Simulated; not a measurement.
# K2H2, r2SCAN: a self-consistent calculation at fixed positions

Program: an electronic-structure code (development build), plane waves with its own PAW datasets. The cell is a crystal's, with a point defect. It was generated, and needn't be a real material.

## Input

Lengths are in Å, energies in eV and positions fractional. Keys for the starting density, mixing and convergence are left out.

```yaml
crystal:
  lattice:
    - [-2.950714, 0.000183, 2.894675]
    - [2.814482, -0.023726, 2.758442]
    - [-0.023909, 5.637554, -0.023543]
  atoms:
    - { symbol: K, position: [0.049621, 0.021585, 0.040912] }
    - { symbol: H, position: [0.489546, 0.358762, 0.476269] }
    - { symbol: K, position: [0.017038, 0.024723, 0.561753] }
    - { symbol: H, position: [0.489007, 0.424056, 0.991281] }
kpoints:
  mp_grid: { grid: [4, 5, 3], shift: [0.0, 0.5, 0.5] }
magnetization:
  spin_polarized: false
scf:
  occupations: { method: fermi_dirac }
  lower_state_search: "off"
hamiltonian:
  pseudopotentials: { kind: paw }
  xc: r2scan
basis:
  ecutwfc: 500
```

## Result

- Free energy: -3115.8398 eV per cell, -778.9599 eV per atom (its zero depends on the PAW datasets)
- Energy extrapolated to zero smearing: -3115.8398 eV per cell
- Valence electrons: 20
- k-points at the start of the run: 31
- Spin: not polarised

Electrons near each atom are the smooth valence density's integral over a sphere (radii in Å: K 1.40, H 0.66). The spheres may overlap, only waves up to 11 Å⁻¹ are summed, and the values aren't ionic charges.

| Atom | Electrons |
|---|---|
| K 1 | 7.86 |
| H 2 | 0.61 |
| K 3 | 7.86 |
| H 4 | 0.60 |

Long-wave Fourier components of the smooth valence density, as its integral over the cell times exp(-iG·r), in electrons:

| h k l | d, Å | Re | Im |
|---|---|---|---|
| 0 0 1 | 5.637 | 0.31 | 0.81 |
| 1 0 0 | 4.133 | 10.0 | -2.73 |
| 0 1 0 | 3.940 | 10.5 | -3.08 |
| 1 0 -1 | 3.333 | 0.23 | -1.92 |
| 1 0 1 | 3.333 | -0.19 | -0.25 |
| 0 1 -1 | 3.248 | -0.06 | -0.33 |
| 0 1 1 | 3.211 | 0.04 | 1.06 |
| 1 -1 0 | 2.880 | 11.0 | -1.53 |
| 1 1 0 | 2.824 | 10.1 | -2.22 |
| 0 0 2 | 2.819 | 9.10 | -5.34 |
| 1 -1 1 | 2.574 | -0.04 | -0.13 |
| 1 -1 -1 | 2.556 | 0.61 | -1.22 |
| 1 1 -1 | 2.534 | 0.10 | -1.54 |
| 1 1 1 | 2.516 | 0.11 | -0.37 |

This state isn't known to be the ground state.
